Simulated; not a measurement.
# Ag2P2Ba2, r2SCAN: a self-consistent calculation at fixed positions

Program: an electronic-structure code (development build), plane waves with its own PAW datasets. The cell is a known structure type with other elements put in, then strained and with its atoms displaced. It was generated, and needn't be a real material.

## Input

Lengths are in Å, energies in eV and positions fractional. Keys for the starting density, mixing and convergence are left out.

```yaml
crystal:
  lattice:
    - [2.36904, 4.093984, -0.003578]
    - [-2.35206, 4.084181, 0.00679]
    - [-0.01967, 0.003518, 8.960308]
  atoms:
    - { symbol: Ag, position: [0.976978, 0.010372, 0.978276] }
    - { symbol: Ag, position: [0.990282, 0.046272, 0.45203] }
    - { symbol: P, position: [0.243393, 0.366838, 0.749245] }
    - { symbol: P, position: [0.619247, 0.660352, 0.248073] }
    - { symbol: Ba, position: [0.273544, 0.402044, 0.242902] }
    - { symbol: Ba, position: [0.63851, 0.631675, 0.765767] }
kpoints:
  mp_grid: { grid: [5, 5, 2], shift: [0.0, 0.5, 0.0] }
magnetization:
  spin_polarized: false
scf:
  occupations: { method: fermi_dirac }
  lower_state_search: "off"
hamiltonian:
  pseudopotentials: { kind: paw }
  xc: r2scan
basis:
  ecutwfc: 500
```

## Result

- Free energy: -28652.8185 eV per cell, -4775.4698 eV per atom (its zero depends on the PAW datasets)
- Energy extrapolated to zero smearing: -28652.7839 eV per cell
- Valence electrons: 68
- k-points at the start of the run: 26
- Spin: not polarised

Electrons near each atom are the smooth valence density's integral over a sphere (radii in Å: Ag 1.40, P 1.39, Ba 1.40). The spheres may overlap, only waves up to 11 Å⁻¹ are summed, and the values aren't ionic charges.

| Atom | Electrons |
|---|---|
| Ag 1 | 17.91 |
| Ag 2 | 17.88 |
| P 3 | 4.49 |
| P 4 | 4.51 |
| Ba 5 | 7.61 |
| Ba 6 | 7.60 |

Long-wave Fourier components of the smooth valence density, as the integral over the cell of the density times exp(-iG·r), in electrons:

| h k l | d, Å | Re | Im |
|---|---|---|---|
| 0 0 1 | 8.960 | 1.93 | -2.93 |
| 0 0 2 | 4.480 | 9.48 | 13.6 |
| 1 0 0 | 4.096 | 23.7 | 0.92 |
| 1 1 0 | 4.089 | 23.8 | -3.80 |
| 0 1 0 | 4.081 | 17.9 | -4.15 |
| 1 0 -1 | 3.730 | 3.88 | 4.02 |
| 1 1 1 | 3.721 | 4.15 | 1.71 |
| 1 0 1 | 3.720 | -3.80 | -1.21 |
| 0 1 1 | 3.720 | -2.56 | 1.44 |
| 1 1 -1 | 3.719 | -2.77 | 6.19 |
| 0 1 -1 | 3.708 | 3.68 | 5.09 |
| 1 0 -2 | 3.028 | 28.3 | -6.44 |
| 0 1 2 | 3.023 | 31.3 | 5.68 |
| 1 1 2 | 3.021 | 28.4 | 10.0 |

This state isn't known to be the ground state.
